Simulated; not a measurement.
# As4, PBE: a self-consistent calculation at fixed positions

Program: an electronic-structure code (development build), plane waves with its own PAW datasets. The cell is strained, with displaced atoms. It was generated, and needn't be a real material.

## Input

Lengths are in Å, energies in eV and positions fractional. Keys for the starting density, mixing and convergence are left out.

```yaml
crystal:
  lattice:
    - [3.700012, 2.101527, -3.464341]
    - [-1.857669, 3.169221, 0.002258]
    - [1.874049, 1.068302, 3.500881]
  atoms:
    - { symbol: As, position: [0.277516, 0.495774, 0.951008] }
    - { symbol: As, position: [0.776331, 0.989795, 0.463941] }
    - { symbol: As, position: [0.223195, 0.002575, 0.543196] }
    - { symbol: As, position: [0.72911, 0.488667, 0.030341] }
kpoints:
  mp_grid: { grid: [4, 5, 5], shift: [0.5, 0.0, 0.0] }
magnetization:
  spin_polarized: false
scf:
  occupations: { method: fermi_dirac }
  lower_state_search: "off"
hamiltonian:
  pseudopotentials: { kind: paw }
  xc: pbe
basis:
  ecutwfc: 420
```

## Result

- Free energy: -19424.3907 eV per cell, -4856.0977 eV per atom (its zero depends on the PAW datasets)
- Energy extrapolated to zero smearing: -19424.3769 eV per cell
- Valence electrons: 60
- k-points at the start of the run: 50
- Spin: not polarised

Electrons near each atom are the smooth valence density's integral over a sphere (radii in Å: As 1.40). The spheres may overlap, only waves up to 11 Å⁻¹ are summed, and the values aren't ionic charges.

| Atom | Electrons |
|---|---|
| As 1 | 14.10 |
| As 2 | 14.06 |
| As 3 | 14.11 |
| As 4 | 14.04 |

Long-wave Fourier components of the smooth valence density, as its integral over the cell times exp(-iG·r), in electrons:

| h k l | d, Å | Re | Im |
|---|---|---|---|
| 1 0 0 | 5.440 | 0.38 | 0.09 |
| 0 0 1 | 4.077 | -0.04 | 1.84 |
| 0 1 0 | 3.673 | 0.01 | -0.56 |
| 1 0 -1 | 3.489 | -17.3 | 0.47 |
| 1 0 1 | 3.075 | 3.67 | 0.04 |
| 1 -1 0 | 3.061 | 6.79 | -0.28 |
| 1 1 0 | 3.028 | 6.04 | 0.16 |
| 0 1 -1 | 2.739 | -36.5 | -0.68 |
| 2 0 0 | 2.720 | -35.6 | 0.69 |
| 0 1 1 | 2.719 | -36.1 | -1.99 |
| 1 -1 -1 | 2.531 | -1.30 | -0.82 |
| 1 1 -1 | 2.528 | 0.78 | -0.52 |
| 2 0 -1 | 2.413 | -0.20 | 1.79 |
| 1 -1 1 | 2.372 | -1.30 | 0.01 |

This state isn't known to be the ground state.
